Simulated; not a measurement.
# B2O6V2, BLYP: a self-consistent calculation at fixed positions

Program: an electronic-structure code (development build), plane waves with its own PAW datasets. The cell is a slab in vacuum. It was generated, and needn't be a real material.

## Input

Lengths are in Å, energies in eV and positions fractional. Keys for the starting density, mixing and convergence are left out.

```yaml
crystal:
  lattice:
    - [4.579656, 0.0, 0.0]
    - [2.357899, 3.958575, 0.0]
    - [0.0, 0.0, 20.531342]
  atoms:
    - { symbol: B, position: [0.226369, 0.187033, 0.41854869] }
    - { symbol: B, position: [0.532655, 0.577355, 0.5306954] }
    - { symbol: O, position: [0.897701, 0.213966, 0.41642802] }
    - { symbol: O, position: [0.50424, 0.90297, 0.41400119] }
    - { symbol: O, position: [0.192096, 0.51322, 0.41771154] }
    - { symbol: O, position: [0.870173, 0.548473, 0.52416164] }
    - { symbol: O, position: [0.245222, 0.833095, 0.52398824] }
    - { symbol: O, position: [0.532251, 0.242152, 0.5256559] }
    - { symbol: V, position: [0.874731, 0.880041, 0.46755563] }
    - { symbol: V, position: [0.20517, 0.208359, 0.58599881] }
kpoints:
  mp_grid: { grid: [5, 5, 1], shift: [0.0, 0.0, 0.0] }
magnetization:
  spin_polarized: false
scf:
  occupations: { method: fermi_dirac, width: 0.0702 }
  lower_state_search: "off"
hamiltonian:
  pseudopotentials: { kind: paw }
  xc: blyp
efield:
  axis: 3
  dipole_correction: true
basis:
  ecutwfc: 420
```

## Result

- Free energy: -9568.3244 eV per cell, -956.8324 eV per atom (its zero depends on the PAW datasets)
- Energy extrapolated to zero smearing: -9568.2055 eV per cell
- Valence electrons: 68
- k-points at the start of the run: 13
- Spin: not polarised

Electrons near each atom are the smooth valence density's integral over a sphere (radii in Å: B 1.15, O 0.95, V 1.40). The spheres may overlap, only waves up to 11 Å⁻¹ are summed, and the values aren't ionic charges.

| Atom | Electrons |
|---|---|
| B 1 | 5.28 |
| B 2 | 4.98 |
| O 3 | 5.75 |
| O 4 | 5.91 |
| O 5 | 5.77 |
| O 6 | 5.85 |
| O 7 | 6.05 |
| O 8 | 5.79 |
| V 9 | 13.19 |
| V 10 | 12.09 |

Long-wave Fourier components of the smooth valence density, as the integral over the cell of the density times exp(-iG·r), in electrons:

| h k l | d, Å | Re | Im |
|---|---|---|---|
| 0 0 1 | 20.531 | -62.1 | -3.22 |
| 0 0 2 | 10.266 | 46.4 | 5.41 |
| 0 0 3 | 6.844 | -26.0 | -5.71 |
| 0 0 4 | 5.133 | 6.82 | 3.79 |
| 0 0 5 | 4.106 | 6.73 | -0.16 |
| 1 1 0 | 3.994 | -9.09 | 1.58 |
| 0 1 0 | 3.959 | 6.79 | -4.26 |
| 1 0 0 | 3.935 | 7.43 | -5.68 |
| 1 1 1 | 3.920 | 11.0 | -4.78 |
| 1 1 -1 | 3.920 | 3.92 | -0.05 |
| 0 1 1 | 3.887 | -1.74 | 1.43 |
| 0 1 -1 | 3.887 | -10.6 | 3.94 |
| 1 0 1 | 3.864 | -2.28 | 3.16 |
| 1 0 -1 | 3.864 | -11.4 | 5.05 |

This state isn't known to be the ground state.
